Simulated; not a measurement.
# Mn2Ir2, PBE: a self-consistent calculation at fixed positions

Program: an electronic-structure code (development build), plane waves with its own PAW datasets. The cell is a known structure type with other elements put in, at an estimated volume, with no exact symmetry. It was generated, and needn't be a real material.

## Input

Lengths are in Å, energies in eV and positions fractional. Keys for the starting density, mixing and convergence are left out.

```yaml
crystal:
  lattice:
    - [3.859036, -0.05013, -0.021859]
    - [-0.05013, 3.887236, 0.034861]
    - [-0.020657, 0.032944, 3.639627]
  atoms:
    - { symbol: Mn, position: [0.076066, 0.512692, 0.481122], spin: 3.08, spin_axis: [0.0, 0.0, 1.0] }
    - { symbol: Mn, position: [0.446964, 0.964051, 0.480545], spin: 3.08, spin_axis: [0.20332, 0.0, 0.97911] }
    - { symbol: Ir, position: [0.001439, 0.958694, 0.991582] }
    - { symbol: Ir, position: [0.476689, 0.491163, 0.97713] }
kpoints:
  mp_grid: { grid: [5, 5, 5], shift: [0.0, 0.5, 0.0] }
magnetization:
  noncollinear: true
  spin_orbit: false
scf:
  occupations: { method: fermi_dirac }
hamiltonian:
  pseudopotentials: { kind: paw }
  xc: pbe
basis:
  ecutwfc: 420
```

## Result

The moments were held by a constraint that the input above leaves out: spin_locking {"lock_directions": true}.

- Free energy: -31668.1851 eV per cell, -7917.0463 eV per atom (its zero depends on the PAW datasets)
- Energy extrapolated to zero smearing: -31668.1128 eV per cell
- Valence electrons: 64
- k-points at the start of the run: 63
- Spin: spinor wavefunctions
- Total spin moment of the cell: about (0.3, 0.0, 1.4) μB

Electrons near each atom are the smooth valence density's integral over a sphere (radii in Å: Mn 1.40, Ir 1.40). The spheres may overlap, only waves up to 11 Å⁻¹ are summed, and the values aren't ionic charges. The spin moments are the program's own, under a smooth weight round each atom that overlaps its neighbours', so an atom can show some of a neighbour's spin and they needn't add up to the total.

| Atom | Electrons | Spin moment (x, y, z), μB |
|---|---|---|
| Mn 1 | 15.17 | 0.00, 0.00, 0.01 |
| Mn 2 | 15.00 | 0.32, 0.00, 1.55 |
| Ir 3 | 16.15 | -0.02, 0.00, -0.09 |
| Ir 4 | 16.20 | -0.02, 0.00, -0.10 |

Long-wave Fourier components of the smooth valence density, as its integral over the cell times exp(-iG·r), in electrons:

| h k l | d, Å | Re | Im |
|---|---|---|---|
| 0 1 0 | 3.886 | -0.66 | 6.09 |
| 1 0 0 | 3.858 | -0.53 | -11.3 |
| 0 0 1 | 3.639 | 0.24 | -0.49 |
| 1 -1 0 | 2.774 | -1.02 | 1.18 |
| 1 1 0 | 2.703 | 0.86 | 3.99 |
| 0 1 1 | 2.680 | 0.33 | -1.97 |
| 1 0 -1 | 2.662 | 1.44 | 6.88 |
| 0 1 -1 | 2.633 | -0.28 | -0.34 |
| 1 0 1 | 2.633 | -0.01 | 5.48 |
| 1 -1 -1 | 2.228 | 28.6 | -6.71 |
| 1 -1 1 | 2.184 | 28.5 | -0.27 |
| 1 1 1 | 2.175 | 25.9 | 5.79 |
| 1 1 -1 | 2.165 | 26.3 | 0.01 |
| 0 2 0 | 1.943 | 23.5 | 5.24 |
